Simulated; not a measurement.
# TbAl2Pb2, r2SCAN: a self-consistent calculation at fixed positions

Program: an electronic-structure code (development build), plane waves with its own PAW datasets. The cell is a known structure type with other elements put in, then strained and with its atoms displaced. It was generated, and needn't be a real material.

## Input

Lengths are in Å, energies in eV and positions fractional. Keys for the starting density, mixing and convergence are left out.

```yaml
crystal:
  lattice:
    - [4.61867, 0.000794, -0.00053]
    - [-2.308647, 3.998248, 0.000324]
    - [-0.000833, 0.000107, 7.257991]
  atoms:
    - { symbol: Tb, position: [4.5e-05, 0.973394, 0.001776] }
    - { symbol: Al, position: [0.329462, 0.676918, 0.661007] }
    - { symbol: Al, position: [0.682918, 0.334277, 0.350814] }
    - { symbol: Pb, position: [0.324217, 0.669312, 0.252899] }
    - { symbol: Pb, position: [0.654865, 0.359173, 0.734568] }
kpoints:
  mp_grid: { grid: [5, 5, 3], shift: [0.0, 0.0, 0.5] }
magnetization:
  spin_polarized: false
scf:
  occupations: { method: fermi_dirac, width: 0.0967 }
hamiltonian:
  pseudopotentials: { kind: paw }
  xc: r2scan
basis:
  ecutwfc: 500
```

## Result

- Free energy: -34874.3723 eV per cell, -6974.8745 eV per atom (its zero depends on the PAW datasets)
- Energy extrapolated to zero smearing: -34874.2785 eV per cell
- Valence electrons: 53
- k-points at the start of the run: 38
- Spin: not polarised

Electrons near each atom are the smooth valence density's integral over a sphere (radii in Å: Tb 1.40, Al 1.40, Pb 1.40). The spheres may overlap, only waves up to 11 Å⁻¹ are summed, and the values aren't ionic charges.

| Atom | Electrons |
|---|---|
| Tb 1 | 16.75 |
| Al 2 | 1.95 |
| Al 3 | 1.94 |
| Pb 4 | 12.31 |
| Pb 5 | 12.34 |

Long-wave Fourier components of the smooth valence density, as its integral over the cell times exp(-iG·r), in electrons:

| h k l | d, Å | Re | Im |
|---|---|---|---|
| 0 0 1 | 7.258 | 13.1 | -0.16 |
| 1 0 0 | 4.000 | 3.08 | -0.62 |
| 1 -1 0 | 3.999 | 4.19 | -3.62 |
| 0 1 0 | 3.999 | 1.79 | 3.34 |
| 0 0 2 | 3.629 | -5.29 | -1.64 |
| 1 0 -1 | 3.504 | 27.6 | 0.54 |
| 1 0 1 | 3.503 | 0.02 | -1.80 |
| 1 -1 -1 | 3.503 | -0.93 | -3.74 |
| 0 1 1 | 3.502 | 26.9 | 1.33 |
| 0 1 -1 | 3.502 | 0.52 | 4.09 |
| 1 -1 1 | 3.502 | 27.9 | 0.85 |
| 1 0 -2 | 2.688 | 16.5 | 0.17 |
| 1 -1 -2 | 2.688 | 17.3 | -1.01 |
| 1 0 2 | 2.688 | 18.2 | 0.95 |

A later search on this cell and these settings reached a state 3.6 meV per atom lower, so the state above isn't the ground state.
